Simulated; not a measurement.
# W2B2Ho, PBE: a self-consistent calculation at fixed positions

Program: an electronic-structure code (development build), plane waves with its own PAW datasets. The cell is a slab in vacuum. It was generated, and needn't be a real material.

## Input

Lengths are in Å, energies in eV and positions fractional. Keys for the starting density, mixing and convergence are left out.

```yaml
crystal:
  lattice:
    - [6.106755, 0.0, 0.0]
    - [2.382141, 4.883006, 0.0]
    - [0.0, 0.0, 12.267731]
  atoms:
    - { symbol: W, position: [0.506175, 0.363252, 0.162487], spin: 1.0 }
    - { symbol: W, position: [0.504237, 0.864283, 0.163232], spin: -1.0 }
    - { symbol: B, position: [0.252577, 0.242837, 0.045936] }
    - { symbol: B, position: [0.741052, 0.515023, 0.050632] }
    - { symbol: Ho, position: [0.999146, 0.890024, 0.062445], spin: 4.0 }
kpoints:
  mp_grid: { grid: [4, 4, 1], shift: [0.5, 0.0, 0.0] }
magnetization:
  spin_polarized: true
scf:
  occupations: { method: fermi_dirac }
hamiltonian:
  pseudopotentials: { kind: paw }
  xc: pbe
basis:
  ecutwfc: 420
```

## Result

- Free energy: -32390.4981 eV per cell, -6478.0996 eV per atom (its zero depends on the PAW datasets)
- Energy extrapolated to zero smearing: -32390.3699 eV per cell
- Valence electrons: 55
- k-points at the start of the run: 8
- Spin: collinear
- Total spin moment of the cell: about 2.4 μB

Electrons near each atom are the smooth valence density's integral over a sphere (radii in Å: W 1.40, B 1.15, Ho 1.40). The spheres may overlap, only waves up to 11 Å⁻¹ are summed, and the values aren't ionic charges. The spin moments are the program's own, from other spheres that don't overlap.

| Atom | Electrons | Spin moment, μB |
|---|---|---|
| W 1 | 12.22 | -0.30 |
| W 2 | 12.25 | -0.23 |
| B 3 | 2.29 | 0.03 |
| B 4 | 2.37 | 0.02 |
| Ho 5 | 18.72 | 3.50 |

Long-wave Fourier components of the smooth valence density, as its integral over the cell times exp(-iG·r), in electrons:

| h k l | d, Å | Re | Im |
|---|---|---|---|
| 0 0 1 | 12.268 | 38.1 | -32.4 |
| 0 0 2 | 6.134 | 6.44 | -36.9 |
| 1 0 0 | 5.489 | -5.06 | 0.84 |
| 1 0 1 | 5.010 | 5.04 | 12.2 |
| 1 0 -1 | 5.010 | 3.61 | -11.3 |
| 0 1 0 | 4.883 | 11.0 | 8.76 |
| 1 1 0 | 4.856 | 10.8 | 8.53 |
| 0 1 1 | 4.537 | 13.5 | 3.45 |
| 0 1 -1 | 4.537 | 6.33 | 12.2 |
| 1 1 1 | 4.515 | 13.1 | 3.37 |
| 1 1 -1 | 4.515 | 6.26 | 12.1 |
| 1 0 2 | 4.090 | 20.5 | 5.63 |
| 1 0 -2 | 4.090 | 19.0 | -6.22 |
| 0 0 3 | 4.089 | -10.8 | -19.8 |

This state isn't known to be the ground state. An open f shell has many self-consistent states, and a run often ends in a higher one.
